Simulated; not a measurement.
# O8Mo2Cu2, PBE +U: a self-consistent calculation at fixed positions

Program: an electronic-structure code (development build), plane waves with its own PAW datasets. The cell is strained, with displaced atoms. It was generated, and needn't be a real material.

## Input

Lengths are in Å, energies in eV and positions fractional. Keys for the starting density, mixing and convergence are left out.

```yaml
crystal:
  lattice:
    - [4.742417, -0.005258, -0.039104]
    - [-0.22269, 4.849534, -0.105211]
    - [-0.967909, -0.061678, 5.937574]
  atoms:
    - { symbol: O, position: [0.77839, 0.579934, 0.393214] }
    - { symbol: O, position: [0.220777, 0.444973, 0.622565] }
    - { symbol: Mo, position: [0.048094, 0.261557, 0.34827], spin: 2.0 }
    - { symbol: Mo, position: [0.957189, 0.728068, 0.684972], spin: 2.0 }
    - { symbol: O, position: [0.20827, 0.962824, 0.413159] }
    - { symbol: O, position: [0.781122, 0.050326, 0.572415] }
    - { symbol: Cu, position: [0.48009, 0.230249, 0.844627], spin: 1.0 }
    - { symbol: Cu, position: [0.500768, 0.75269, 0.1576], spin: 1.0 }
    - { symbol: O, position: [0.23957, 0.428748, 0.143251] }
    - { symbol: O, position: [0.737421, 0.571527, 0.85165] }
    - { symbol: O, position: [0.709027, 0.088493, 0.106342] }
    - { symbol: O, position: [0.261008, 0.903317, 0.883759] }
kpoints:
  mp_grid: { grid: [4, 4, 3], shift: [0.5, 0.5, 0.5] }
magnetization:
  spin_polarized: true
scf:
  occupations: { method: fermi_dirac }
hamiltonian:
  pseudopotentials: { kind: paw }
  xc: pbe
  hubbard:
    projectors: all-electron-ortho-atomic
    sites:
      - { species: Cu, l: d, u_eff: 1.33 }
      - { species: Mo, l: d, u_eff: 0.82 }
basis:
  ecutwfc: 420
```

## Result

- Free energy: -27696.0195 eV per cell, -2308.0016 eV per atom (its zero depends on the PAW datasets)
- Energy extrapolated to zero smearing: -27696.0124 eV per cell
- Valence electrons: 114
- k-points at the start of the run: 24
- Spin: collinear
- Total spin moment of the cell: about 0.0 μB

Electrons near each atom are the smooth valence density's integral over a sphere (radii in Å: O 0.95, Mo 1.40, Cu 1.40). The spheres may overlap, only waves up to 11 Å⁻¹ are summed, and the values aren't ionic charges. The spin moments are the program's own, from other spheres that don't overlap.

| Atom | Electrons | Spin moment, μB |
|---|---|---|
| O 1 | 5.75 | -0.03 |
| O 2 | 5.80 | 0.02 |
| Mo 3 | 13.85 | -0.01 |
| Mo 4 | 13.93 | 0.01 |
| O 5 | 5.78 | 0.00 |
| O 6 | 5.65 | -0.01 |
| Cu 7 | 18.94 | 0.56 |
| Cu 8 | 18.86 | -0.55 |
| O 9 | 5.68 | -0.03 |
| O 10 | 5.76 | 0.03 |
| O 11 | 5.64 | 0.01 |
| O 12 | 5.74 | 0.01 |

Long-wave Fourier components of the smooth valence density, as its integral over the cell times exp(-iG·r), in electrons:

| h k l | d, Å | Re | Im |
|---|---|---|---|
| 0 0 1 | 5.927 | 5.27 | 1.33 |
| 0 1 0 | 4.848 | 0.08 | 0.60 |
| 1 0 0 | 4.668 | -10.8 | -2.31 |
| 1 0 -1 | 4.015 | -28.5 | -2.24 |
| 0 1 -1 | 3.814 | -5.88 | 1.42 |
| 0 1 1 | 3.694 | 8.90 | 1.13 |
| 1 -1 0 | 3.453 | 2.48 | -0.11 |
| 1 0 1 | 3.397 | -31.1 | -0.18 |
| 1 1 0 | 3.279 | -11.3 | 0.04 |
| 1 -1 -1 | 3.127 | -43.3 | -1.02 |
| 1 1 -1 | 3.059 | 34.0 | 3.49 |
| 0 0 2 | 2.963 | -13.4 | 2.05 |
| 1 -1 1 | 2.858 | 31.3 | -1.68 |
| 1 0 -2 | 2.720 | 1.32 | 0.03 |

This state isn't known to be the ground state.
